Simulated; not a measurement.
# Ba2S6Ti2, a composed functional: a self-consistent calculation at fixed positions

Program: an electronic-structure code (development build), plane waves with its own PAW datasets. The cell is strained, with displaced atoms. It was generated, and needn't be a real material.

## Input

Lengths are in Å, energies in eV and positions fractional. Keys for the starting density, mixing and convergence are left out.

```yaml
crystal:
  lattice:
    - [6.687642, 0.036684, -0.007906]
    - [-3.312052, 5.776907, 0.00191]
    - [-0.006759, -0.002017, 5.764844]
  atoms:
    - { symbol: Ba, position: [0.678058, 0.337572, 0.255122] }
    - { symbol: Ba, position: [0.335253, 0.668463, 0.743882] }
    - { symbol: S, position: [0.148851, 0.836981, 0.259606] }
    - { symbol: S, position: [0.339047, 0.176034, 0.738211] }
    - { symbol: S, position: [0.166703, 0.340219, 0.26222] }
    - { symbol: S, position: [0.816755, 0.153344, 0.733623] }
    - { symbol: S, position: [0.652682, 0.826402, 0.247893] }
    - { symbol: S, position: [0.833155, 0.67683, 0.745308] }
    - { symbol: Ti, position: [0.006612, 0.997048, 0.507277] }
    - { symbol: Ti, position: [0.007136, 0.000947, 0.002262] }
kpoints:
  mp_grid: { grid: [2, 2, 2], shift: [0, 0, 0] }
magnetization:
  spin_polarized: false
scf:
  occupations: { method: fermi_dirac }
hamiltonian:
  pseudopotentials: { kind: paw }
  xc: { exchange: pbe, correlation: pbe, exx: { coeff: 0.135 } }
basis:
  ecutwfc: 420
```

## Result

The hybrid ran on the mesh above. Its free energy and density were then corrected to a 3×3×3 mesh, by adding the change that a PBE run showed between the two meshes.

- Free energy: -22333.6293 eV per cell, -2233.3629 eV per atom (its zero depends on the PAW datasets)
- Valence electrons: 80
- k-points at the start of the run: 8
- Spin: not polarised

Electrons near each atom are the smooth valence density's integral over a sphere (radii in Å: Ba 1.40, S 1.32, Ti 1.40). The spheres may overlap, only waves up to 11 Å⁻¹ are summed, and the values aren't ionic charges.

| Atom | Electrons |
|---|---|
| Ba 1 | 7.31 |
| Ba 2 | 7.31 |
| S 3 | 5.52 |
| S 4 | 5.42 |
| S 5 | 5.39 |
| S 6 | 5.40 |
| S 7 | 5.35 |
| S 8 | 5.46 |
| Ti 9 | 11.32 |
| Ti 10 | 11.07 |

Long-wave Fourier components of the smooth valence density, as the integral over the cell of the density times exp(-iG·r), in electrons:

| h k l | d, Å | Re | Im |
|---|---|---|---|
| 1 0 0 | 5.820 | 18.0 | -0.14 |
| 0 1 0 | 5.795 | 18.1 | 0.62 |
| 1 -1 0 | 5.765 | 18.3 | -0.64 |
| 0 0 1 | 5.765 | -2.13 | 0.29 |
| 1 0 -1 | 4.101 | -2.59 | 0.92 |
| 1 0 1 | 4.091 | 2.10 | -0.37 |
| 0 1 -1 | 4.088 | 2.32 | -0.63 |
| 0 1 1 | 4.086 | -2.46 | 1.33 |
| 1 -1 -1 | 4.080 | 2.54 | -0.34 |
| 1 -1 1 | 4.073 | -2.22 | 0.64 |
| 1 1 0 | 3.361 | 17.3 | 0.01 |
| 2 -1 0 | 3.344 | 17.3 | -3.24 |
| 1 -2 0 | 3.329 | 17.3 | -1.67 |
| 2 0 0 | 2.910 | 3.59 | -1.57 |

This state isn't known to be the ground state.
